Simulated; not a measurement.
# Br4N2C8, PBE: a self-consistent calculation at fixed positions

Program: an electronic-structure code (development build), plane waves with its own PAW datasets. The cell is disordered. It was generated, and needn't be a real material.

## Input

Lengths are in Å, energies in eV and positions fractional. Keys for the starting density, mixing and convergence are left out.

```yaml
crystal:
  lattice:
    - [6.75982, -1.035965, 0.184841]
    - [1.652146, 5.400004, 0.583545]
    - [1.169992, -0.519349, 7.674368]
  atoms:
    - { symbol: Br, position: [0.142379, 0.696379, 0.110757] }
    - { symbol: Br, position: [0.433006, 0.221225, 0.179278] }
    - { symbol: Br, position: [0.827846, 0.505316, 0.898851] }
    - { symbol: Br, position: [0.750421, 0.444479, 0.369699] }
    - { symbol: "N", position: [0.268165, 0.408235, 0.570416] }
    - { symbol: "N", position: [0.168841, 0.161572, 0.942545] }
    - { symbol: C, position: [0.483795, 0.330846, 0.804527] }
    - { symbol: C, position: [0.603149, 0.035386, 0.570544] }
    - { symbol: C, position: [0.76426, 0.013936, 0.92012] }
    - { symbol: C, position: [0.77459, 0.940258, 0.267432] }
    - { symbol: C, position: [0.387259, 0.782094, 0.414321] }
    - { symbol: C, position: [0.071258, 0.808749, 0.656911] }
    - { symbol: C, position: [0.394056, 0.778876, 0.780461] }
    - { symbol: C, position: [0.072518, 0.057683, 0.371756] }
kpoints:
  mp_grid: { grid: [3, 3, 3], shift: [0.5, 0.5, 0.0] }
magnetization:
  spin_polarized: false
scf:
  occupations: { method: fermi_dirac }
  lower_state_search: "off"
hamiltonian:
  pseudopotentials: { kind: paw }
  xc: pbe
basis:
  ecutwfc: 420
```

## Result

- Free energy: -13849.4060 eV per cell, -989.2433 eV per atom (its zero depends on the PAW datasets)
- Energy extrapolated to zero smearing: -13849.1727 eV per cell
- Valence electrons: 70
- k-points at the start of the run: 14
- Spin: not polarised

Electrons near each atom are the smooth valence density's integral over a sphere (radii in Å: Br 1.40, N 1.02, C 1.06). The spheres may overlap, only waves up to 11 Å⁻¹ are summed, and the values aren't ionic charges.

| Atom | Electrons |
|---|---|
| Br 1 | 5.76 |
| Br 2 | 5.75 |
| Br 3 | 5.77 |
| Br 4 | 5.78 |
| N 5 | 4.06 |
| N 6 | 4.05 |
| C 7 | 2.84 |
| C 8 | 2.85 |
| C 9 | 2.81 |
| C 10 | 2.86 |
| C 11 | 2.84 |
| C 12 | 2.84 |
| C 13 | 2.84 |
| C 14 | 2.84 |

Long-wave Fourier components of the smooth valence density, as its integral over the cell times exp(-iG·r), in electrons:

| h k l | d, Å | Re | Im |
|---|---|---|---|
| 0 0 1 | 7.633 | 1.95 | -1.32 |
| 1 0 0 | 6.662 | -1.67 | -3.33 |
| 0 1 0 | 5.607 | 0.74 | -2.35 |
| 1 0 1 | 5.524 | 6.25 | -0.97 |
| 0 1 1 | 4.645 | -1.06 | -4.33 |
| 1 0 -1 | 4.632 | 2.10 | 1.46 |
| 1 1 0 | 4.604 | 1.39 | 4.82 |
| 0 1 -1 | 4.403 | 0.73 | 0.39 |
| 1 1 1 | 4.272 | -2.43 | -0.34 |
| 1 -1 0 | 4.032 | -1.15 | -5.87 |
| 0 0 2 | 3.817 | 0.46 | 6.16 |
| 1 1 -1 | 3.679 | -3.15 | 1.23 |
| 1 -1 1 | 3.667 | -1.52 | -4.70 |
| 1 0 2 | 3.596 | -6.11 | -0.84 |

This state isn't known to be the ground state.
